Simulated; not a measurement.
# Co2Pr2Mg, a composed functional: a self-consistent calculation at fixed positions

Program: an electronic-structure code (development build), plane waves with its own PAW datasets. The cell is a known structure type with other elements put in, then strained and with its atoms displaced. It was generated, and needn't be a real material.

## Input

Lengths are in Å, energies in eV and positions fractional. Keys for the starting density, mixing and convergence are left out.

```yaml
crystal:
  lattice:
    - [-0.04095, 5.576886, 0.064445]
    - [4.196744, -0.030562, 0.109351]
    - [1.963004, 2.722628, -4.149903]
  atoms:
    - { symbol: Co, position: [0.749828, 0.477162, 0.008609] }
    - { symbol: Co, position: [0.267285, 0.496609, 0.020737] }
    - { symbol: Pr, position: [0.28126, 0.760627, 0.434984] }
    - { symbol: Pr, position: [0.659395, 0.199134, 0.641971] }
    - { symbol: Mg, position: [0.976111, 0.954076, 0.027244] }
kpoints:
  mp_grid: { grid: [4, 5, 4], shift: [0.5, 0.5, 0.5] }
magnetization:
  spin_polarized: false
scf:
  occupations: { method: fermi_dirac }
  lower_state_search: "off"
hamiltonian:
  pseudopotentials: { kind: paw }
  xc: { exchange: rpbe, correlation: lda }
basis:
  ecutwfc: 420
```

## Result

- Free energy: -26282.1724 eV per cell, -5256.4345 eV per atom (its zero depends on the PAW datasets)
- Energy extrapolated to zero smearing: -26281.7965 eV per cell
- Valence electrons: 70
- k-points at the start of the run: 40
- Spin: not polarised

Electrons near each atom are the smooth valence density's integral over a sphere (radii in Å: Co 1.39, Pr 1.40, Mg 1.40). The spheres may overlap, only waves up to 11 Å⁻¹ are summed, and the values aren't ionic charges.

| Atom | Electrons |
|---|---|
| Co 1 | 16.70 |
| Co 2 | 16.67 |
| Pr 3 | 10.59 |
| Pr 4 | 10.59 |
| Mg 5 | 9.32 |

Long-wave Fourier components of the smooth valence density, as its integral over the cell times exp(-iG·r), in electrons:

| h k l | d, Å | Re | Im |
|---|---|---|---|
| 1 0 0 | 4.708 | 0.14 | 0.12 |
| 1 0 1 | 4.605 | 1.02 | 0.50 |
| 0 0 1 | 4.231 | 24.4 | -0.91 |
| 0 1 0 | 3.839 | -17.6 | 0.32 |
| 0 1 1 | 3.679 | -13.6 | 0.46 |
| 1 -1 0 | 3.376 | -5.66 | -1.78 |
| 1 1 1 | 3.326 | -1.58 | 0.81 |
| 2 0 1 | 2.788 | -6.83 | 7.02 |
| 1 1 0 | 2.690 | 16.5 | 5.39 |
| 1 -1 1 | 2.676 | 15.5 | -3.77 |
| 1 -1 -1 | 2.603 | 11.3 | 2.04 |
| 1 1 2 | 2.546 | 17.2 | -1.14 |
| 1 0 -1 | 2.542 | 12.6 | 5.14 |
| 1 0 2 | 2.493 | 9.83 | -2.48 |

This state isn't known to be the ground state.
